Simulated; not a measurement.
# SeTh, ωPBEh: a self-consistent calculation at fixed positions

Program: an electronic-structure code (development build), plane waves with its own PAW datasets. The cell is a known structure type with other elements put in, then strained and with its atoms displaced. It was generated, and needn't be a real material.

## Input

Lengths are in Å, energies in eV and positions fractional. Keys for the starting density, mixing and convergence are left out.

```yaml
crystal:
  lattice:
    - [0.004114, 2.918902, 3.011095]
    - [2.920039, -0.075744, 3.090953]
    - [2.816504, 2.895225, 0.027791]
  atoms:
    - { symbol: Se, position: [0.959127, 0.910655, 0.995591] }
    - { symbol: Th, position: [0.526007, 0.42752, 0.450425] }
kpoints:
  mp_grid: { grid: [3, 3, 3], shift: [0, 0, 0] }
magnetization:
  spin_polarized: false
scf:
  occupations: { method: fermi_dirac, width: 0.0335 }
hamiltonian:
  pseudopotentials: { kind: paw }
  xc: wpbeh
basis:
  ecutwfc: 420
```

## Result

The hybrid ran on the mesh above. Its free energy and density were then corrected to a 5×5×5 mesh, by adding the change that a PBE run showed between the two meshes.

- Free energy: -18694.8499 eV per cell, -9347.4249 eV per atom (its zero depends on the PAW datasets)
- Valence electrons: 28
- k-points at the start of the run: 14
- Spin: not polarised

Electrons near each atom are the smooth valence density's integral over a sphere (radii in Å: Se 1.40, Th 1.40). The spheres may overlap, only waves up to 11 Å⁻¹ are summed, and the values aren't ionic charges.

| Atom | Electrons |
|---|---|
| Se 1 | 15.40 |
| Th 2 | 8.55 |

Long-wave Fourier components of the smooth valence density, as the integral over the cell of the density times exp(-iG·r), in electrons:

| h k l | d, Å | Re | Im |
|---|---|---|---|
| 0 1 0 | 3.503 | 5.63 | 4.17 |
| 1 1 1 | 3.384 | 3.88 | 6.12 |
| 1 0 0 | 3.381 | 6.68 | 3.79 |
| 0 0 1 | 3.340 | 7.27 | -1.12 |
| 1 1 0 | 3.035 | 11.2 | 9.10 |
| 1 0 1 | 2.943 | 13.8 | 3.54 |
| 0 1 1 | 2.864 | 11.1 | 8.16 |
| 0 1 -1 | 2.131 | 8.50 | 4.43 |
| 1 2 1 | 2.121 | 1.99 | 9.31 |
| 2 1 1 | 2.096 | 4.84 | 7.86 |
| 1 -1 0 | 2.088 | 8.78 | -3.16 |
| 1 0 -1 | 2.046 | 8.80 | 1.31 |
| 1 1 2 | 2.019 | 5.71 | 6.88 |
| 1 2 0 | 1.849 | 0.93 | 6.54 |

This state isn't known to be the ground state.
